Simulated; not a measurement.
# Ti4Sb2O8, PBE: a self-consistent calculation at fixed positions

Program: an electronic-structure code (development build), plane waves with its own PAW datasets. The cell is a known structure type with other elements put in, then strained and with its atoms displaced. It was generated, and needn't be a real material.

## Input

Lengths are in Å, energies in eV and positions fractional. Keys for the starting density, mixing and convergence are left out.

```yaml
crystal:
  lattice:
    - [0.001843, -0.0137, 3.185804]
    - [-0.023947, -10.081239, 0.04358]
    - [4.939078, 0.004825, 1.59576]
  atoms:
    - { symbol: Ti, position: [0.803949, 0.944844, 0.245175] }
    - { symbol: Ti, position: [0.093774, 0.050523, 0.747285] }
    - { symbol: Ti, position: [0.82729, 0.588987, 0.26643] }
    - { symbol: Ti, position: [0.274601, 0.450019, 0.743992] }
    - { symbol: Sb, position: [0.579168, 0.736967, 0.806509] }
    - { symbol: Sb, position: [0.351471, 0.273688, 0.235943] }
    - { symbol: O, position: [0.514796, 0.997297, 0.965117] }
    - { symbol: O, position: [0.520721, 0.512691, 0.987536] }
    - { symbol: O, position: [0.993657, 0.774032, 0.099953] }
    - { symbol: O, position: [0.031792, 0.254857, 0.881446] }
    - { symbol: O, position: [0.757173, 0.097144, 0.499572] }
    - { symbol: O, position: [0.194425, 0.894545, 0.55473] }
    - { symbol: O, position: [0.819112, 0.400357, 0.4762] }
    - { symbol: O, position: [0.213262, 0.631112, 0.543561] }
kpoints:
  mp_grid: { grid: [6, 2, 4], shift: [0.0, 0.0, 0.0] }
magnetization:
  spin_polarized: false
scf:
  occupations: { method: gaussian, width: 0.0196 }
  lower_state_search: "off"
hamiltonian:
  pseudopotentials: { kind: paw }
  xc: pbe
basis:
  ecutwfc: 420
```

## Result

- Free energy: -27512.5816 eV per cell, -1965.1844 eV per atom (its zero depends on the PAW datasets)
- Energy extrapolated to zero smearing: -27512.5807 eV per cell
- Valence electrons: 126
- k-points at the start of the run: 28
- Spin: not polarised

Electrons near each atom are the smooth valence density's integral over a sphere (radii in Å: Ti 1.40, Sb 1.40, O 0.95). The spheres may overlap, only waves up to 11 Å⁻¹ are summed, and the values aren't ionic charges.

| Atom | Electrons |
|---|---|
| Ti 1 | 11.50 |
| Ti 2 | 11.96 |
| Ti 3 | 11.25 |
| Ti 4 | 11.76 |
| Sb 5 | 13.16 |
| Sb 6 | 12.94 |
| O 7 | 5.76 |
| O 8 | 5.74 |
| O 9 | 5.82 |
| O 10 | 5.61 |
| O 11 | 5.72 |
| O 12 | 5.72 |
| O 13 | 5.73 |
| O 14 | 5.71 |

Long-wave Fourier components of the smooth valence density, as its integral over the cell times exp(-iG·r), in electrons:

| h k l | d, Å | Re | Im |
|---|---|---|---|
| 0 1 0 | 10.081 | -0.76 | 4.52 |
| 0 2 0 | 5.040 | 8.81 | 0.10 |
| 0 0 1 | 4.938 | 1.80 | 3.93 |
| 0 1 -1 | 4.443 | 4.58 | 1.63 |
| 0 1 1 | 4.426 | -3.34 | 3.90 |
| 0 2 -1 | 3.536 | -9.79 | -2.96 |
| 0 2 1 | 3.519 | -3.10 | 6.07 |
| 0 3 0 | 3.360 | 11.7 | 1.30 |
| 1 0 1 | 3.033 | 7.53 | -2.56 |
| 1 0 0 | 3.031 | 2.41 | -0.42 |
| 1 1 0 | 2.910 | -3.38 | 3.22 |
| 1 1 1 | 2.910 | 9.21 | 9.94 |
| 1 -1 1 | 2.899 | -7.20 | 3.47 |
| 1 -1 0 | 2.895 | 17.5 | 5.75 |

This state isn't known to be the ground state.
